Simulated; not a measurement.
# Pt2LuSi2, HSE06: a self-consistent calculation at fixed positions

Program: an electronic-structure code (development build), plane waves with its own PAW datasets. The cell is a known structure type with other elements put in, at an estimated volume. It was generated, and needn't be a real material.

## Input

Lengths are in Å, energies in eV and positions fractional. Keys for the starting density, mixing and convergence are left out.

```yaml
crystal:
  lattice:
    - [4.123108, 0.0, 0.0]
    - [-2.061554, 3.570721, 0.0]
    - [0.0, 0.0, 6.556336]
  atoms:
    - { symbol: Pt, position: [0.3333, 0.6667, 0.6415] }
    - { symbol: Pt, position: [0.6667, 0.3333, 0.3585] }
    - { symbol: Lu, position: [0.0, 0.0, 0.0] }
    - { symbol: Si, position: [0.3333, 0.6667, 0.25137] }
    - { symbol: Si, position: [0.6667, 0.3333, 0.74863] }
kpoints:
  mp_grid: { grid: [3, 3, 2], shift: [0, 0, 0] }
magnetization:
  spin_polarized: false
scf:
  occupations: { method: gaussian, width: 0.0501 }
hamiltonian:
  pseudopotentials: { kind: paw }
  xc: hse06
basis:
  ecutwfc: 420
```

## Result

The hybrid ran on the mesh above. Its free energy and density were then corrected to a 5×5×3 mesh, by adding the change that a PBE run showed between the two meshes.

- Free energy: -41059.3247 eV per cell, -8211.8649 eV per atom (its zero depends on the PAW datasets)
- Valence electrons: 69
- k-points at the start of the run: 8
- Spin: not polarised

Electrons near each atom are the smooth valence density's integral over a sphere (radii in Å: Pt 1.40, Lu 1.40, Si 1.40). The spheres may overlap, only waves up to 11 Å⁻¹ are summed, and the values aren't ionic charges.

| Atom | Electrons |
|---|---|
| Pt 1 | 17.07 |
| Pt 2 | 17.07 |
| Lu 3 | 22.80 |
| Si 4 | 3.57 |
| Si 5 | 3.57 |

Long-wave Fourier components of the smooth valence density, as its integral over the cell times exp(-iG·r), in electrons:

| h k l | d, Å | Re | Im |
|---|---|---|---|
| 0 0 1 | 6.556 | 2.32 | 0.00 |
| 0 1 0 | 3.571 | 4.68 | 0.00 |
| 1 0 0 | 3.571 | 4.68 | 0.00 |
| 1 -1 0 | 3.571 | 4.67 | 0.00 |
| 0 0 2 | 3.278 | 10.5 | 0.00 |
| 0 1 1 | 3.136 | 11.4 | 0.00 |
| 0 1 -1 | 3.136 | 37.7 | 0.00 |
| 1 0 1 | 3.136 | 37.7 | 0.00 |
| 1 0 -1 | 3.136 | 11.4 | 0.00 |
| 1 -1 1 | 3.136 | 11.4 | 0.00 |
| 1 -1 -1 | 3.136 | 37.8 | 0.00 |
| 0 1 2 | 2.415 | 31.4 | 0.00 |
| 0 1 -2 | 2.415 | 2.68 | 0.00 |
| 1 0 2 | 2.415 | 2.68 | 0.00 |

This state isn't known to be the ground state.
